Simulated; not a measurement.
# Zr2Mo4, PBEsol: a self-consistent calculation at fixed positions

Program: an electronic-structure code (development build), plane waves with its own PAW datasets. The cell is strained, with displaced atoms. It was generated, and needn't be a real material.

## Input

Lengths are in Å, energies in eV and positions fractional. Keys for the starting density, mixing and convergence are left out.

```yaml
crystal:
  lattice:
    - [0.008828, 3.837148, 3.86172]
    - [3.900572, -0.011758, 3.882306]
    - [3.908346, 3.865507, -0.019532]
  atoms:
    - { symbol: Zr, position: [0.015472, 0.98313, 0.005078] }
    - { symbol: Zr, position: [0.271895, 0.211886, 0.26343] }
    - { symbol: Mo, position: [0.642762, 0.644554, 0.574576] }
    - { symbol: Mo, position: [0.14437, 0.624468, 0.591006] }
    - { symbol: Mo, position: [0.587436, 0.612715, 0.184744] }
    - { symbol: Mo, position: [0.611768, 0.138821, 0.619679] }
kpoints:
  mp_grid: { grid: [4, 4, 4], shift: [0.5, 0.5, 0.0] }
magnetization:
  spin_polarized: false
scf:
  occupations: { method: fermi_dirac }
  lower_state_search: "off"
hamiltonian:
  pseudopotentials: { kind: paw }
  xc: pbesol
basis:
  ecutwfc: 420
```

## Result

- Free energy: -27845.9424 eV per cell, -4640.9904 eV per atom (its zero depends on the PAW datasets)
- Energy extrapolated to zero smearing: -27845.8554 eV per cell
- Valence electrons: 80
- k-points at the start of the run: 32
- Spin: not polarised

Electrons near each atom are the smooth valence density's integral over a sphere (radii in Å: Zr 1.40, Mo 1.40). The spheres may overlap, only waves up to 11 Å⁻¹ are summed, and the values aren't ionic charges.

| Atom | Electrons |
|---|---|
| Zr 1 | 9.89 |
| Zr 2 | 9.95 |
| Mo 3 | 12.84 |
| Mo 4 | 12.91 |
| Mo 5 | 13.05 |
| Mo 6 | 12.77 |

Long-wave Fourier components of the smooth valence density, as its integral over the cell times exp(-iG·r), in electrons:

| h k l | d, Å | Re | Im |
|---|---|---|---|
| 0 0 1 | 4.501 | -14.1 | -0.78 |
| 0 1 0 | 4.489 | -4.74 | 7.21 |
| 1 1 1 | 4.471 | -6.71 | -6.46 |
| 1 0 0 | 4.457 | -9.87 | 3.00 |
| 0 1 1 | 3.900 | 7.47 | -0.65 |
| 1 1 0 | 3.882 | 1.97 | -0.05 |
| 1 0 1 | 3.857 | 3.69 | 0.84 |
| 1 2 1 | 2.752 | 10.3 | 3.25 |
| 1 0 -1 | 2.751 | 11.5 | -4.93 |
| 0 1 -1 | 2.750 | 10.1 | -4.32 |
| 1 1 2 | 2.748 | 11.3 | 2.27 |
| 1 -1 0 | 2.736 | 10.0 | -2.09 |
| 2 1 1 | 2.722 | 10.1 | 1.13 |
| 0 1 2 | 2.353 | 8.91 | 11.7 |

This state isn't known to be the ground state.
